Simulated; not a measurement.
# C3Mo2Ho2, PBE: a self-consistent calculation at fixed positions

Program: an electronic-structure code (development build), plane waves with its own PAW datasets. The cell is disordered. It was generated, and needn't be a real material.

## Input

Lengths are in Å, energies in eV and positions fractional. Keys for the starting density, mixing and convergence are left out.

```yaml
crystal:
  lattice:
    - [4.386177, -0.617492, -0.208437]
    - [0.53998, 5.105919, -1.247828]
    - [-0.337594, -0.513257, 4.872248]
  atoms:
    - { symbol: C, position: [0.818435, 0.915299, 0.431417] }
    - { symbol: C, position: [0.783346, 0.031977, 0.803767] }
    - { symbol: C, position: [0.115945, 0.273886, 0.986188] }
    - { symbol: Mo, position: [0.213246, 0.693668, 0.622431] }
    - { symbol: Mo, position: [0.80162, 0.312885, 0.326515] }
    - { symbol: Ho, position: [0.285214, 0.971232, 0.235993] }
    - { symbol: Ho, position: [0.740084, 0.579001, 0.922115] }
kpoints:
  mp_grid: { grid: [4, 4, 4], shift: [0.5, 0.5, 0.0] }
magnetization:
  spin_polarized: false
scf:
  occupations: { method: fermi_dirac }
  lower_state_search: "off"
hamiltonian:
  pseudopotentials: { kind: paw }
  xc: pbe
basis:
  ecutwfc: 420
```

## Result

- Free energy: -33290.0242 eV per cell, -4755.7177 eV per atom (its zero depends on the PAW datasets)
- Energy extrapolated to zero smearing: -33289.4856 eV per cell
- Valence electrons: 82
- k-points at the start of the run: 32
- Spin: not polarised

Electrons near each atom are the smooth valence density's integral over a sphere (radii in Å: C 1.06, Mo 1.40, Ho 1.40). The spheres may overlap, only waves up to 11 Å⁻¹ are summed, and the values aren't ionic charges.

| Atom | Electrons |
|---|---|
| C 1 | 3.67 |
| C 2 | 3.53 |
| C 3 | 3.49 |
| Mo 4 | 12.62 |
| Mo 5 | 12.77 |
| Ho 6 | 19.35 |
| Ho 7 | 19.32 |

Long-wave Fourier components of the smooth valence density, as the integral over the cell of the density times exp(-iG·r), in electrons:

| h k l | d, Å | Re | Im |
|---|---|---|---|
| 0 1 0 | 4.955 | -0.78 | 9.37 |
| 0 0 1 | 4.584 | 5.25 | -9.06 |
| 1 0 0 | 4.404 | 5.37 | 3.82 |
| 0 1 -1 | 4.159 | 5.33 | 20.2 |
| 1 -1 0 | 3.396 | -11.7 | -19.3 |
| 1 0 -1 | 3.375 | 6.51 | 8.93 |
| 1 1 0 | 3.197 | 5.03 | -24.7 |
| 1 1 -1 | 3.107 | 2.52 | -13.9 |
| 1 0 1 | 3.008 | -11.5 | 11.9 |
| 1 -1 1 | 2.946 | 4.54 | -0.82 |
| 0 1 1 | 2.901 | -17.7 | -16.1 |
| 0 2 -1 | 2.586 | -7.06 | -2.35 |
| 1 -1 -1 | 2.553 | 20.8 | -17.4 |
| 0 2 0 | 2.478 | 9.10 | -3.83 |

This state isn't known to be the ground state. Spin polarisation was switched off, and a magnetic state may lie much lower.
